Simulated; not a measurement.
# Ge6Ta3, r2SCAN: a self-consistent calculation at fixed positions

Program: an electronic-structure code (development build), plane waves with its own PAW datasets. The cell is a slab in vacuum. It was generated, and needn't be a real material.

## Input

Lengths are in Å, energies in eV and positions fractional. Keys for the starting density, mixing and convergence are left out.

```yaml
crystal:
  lattice:
    - [8.790357, 0.0, 0.0]
    - [0.058116, -6.959666, 0.0]
    - [0.0, 0.0, 15.124034]
  atoms:
    - { symbol: Ge, position: [0.550095, 0.504127, 0.122918] }
    - { symbol: Ge, position: [0.954922, 0.834675, 0.040407] }
    - { symbol: Ge, position: [0.795183, 0.162678, 0.038351] }
    - { symbol: Ge, position: [0.203076, 0.506294, 0.120038] }
    - { symbol: Ge, position: [0.298742, 0.839476, 0.037711] }
    - { symbol: Ge, position: [0.459605, 0.167483, 0.041337] }
    - { symbol: Ta, position: [0.878143, 0.505207, 0.115919] }
    - { symbol: Ta, position: [0.627595, 0.84456, 0.040286] }
    - { symbol: Ta, position: [0.131672, 0.163104, 0.034047] }
kpoints:
  mp_grid: { grid: [2, 3, 1], shift: [0.0, 0.5, 0.0] }
magnetization:
  spin_polarized: false
scf:
  occupations: { method: fermi_dirac }
  lower_state_search: "off"
hamiltonian:
  pseudopotentials: { kind: paw }
  xc: r2scan
basis:
  ecutwfc: 500
```

## Result

- Free energy: -55636.3429 eV per cell, -6181.8159 eV per atom (its zero depends on the PAW datasets)
- Energy extrapolated to zero smearing: -55636.1191 eV per cell
- Valence electrons: 123
- k-points at the start of the run: 4
- Spin: not polarised

Electrons near each atom are the smooth valence density's integral over a sphere (radii in Å: Ge 1.40, Ta 1.40). The spheres may overlap, only waves up to 11 Å⁻¹ are summed, and the values aren't ionic charges.

| Atom | Electrons |
|---|---|
| Ge 1 | 12.67 |
| Ge 2 | 12.88 |
| Ge 3 | 12.86 |
| Ge 4 | 12.67 |
| Ge 5 | 12.76 |
| Ge 6 | 12.76 |
| Ta 7 | 10.81 |
| Ta 8 | 10.88 |
| Ta 9 | 10.83 |

Long-wave Fourier components of the smooth valence density, as its integral over the cell times exp(-iG·r), in electrons:

| h k l | d, Å | Re | Im |
|---|---|---|---|
| 0 0 1 | 15.124 | 107 | -46.7 |
| 1 0 0 | 8.790 | -0.92 | -0.20 |
| 1 0 1 | 7.600 | -0.55 | 1.05 |
| 1 0 -1 | 7.600 | -0.31 | -1.22 |
| 0 0 2 | 7.562 | 68.7 | -72.6 |
| 0 1 0 | 6.960 | 1.65 | 0.77 |
| 0 1 1 | 6.322 | 11.1 | 15.9 |
| 0 1 -1 | 6.322 | 9.25 | -15.1 |
| 1 0 2 | 5.733 | 0.62 | 1.76 |
| 1 0 -2 | 5.733 | 0.81 | -1.29 |
| 1 1 0 | 5.479 | 2.31 | 4.00 |
| 1 -1 0 | 5.434 | -1.77 | -1.63 |
| 1 1 1 | 5.151 | 3.96 | 2.45 |
| 1 1 -1 | 5.151 | -0.11 | 4.59 |

This state isn't known to be the ground state.
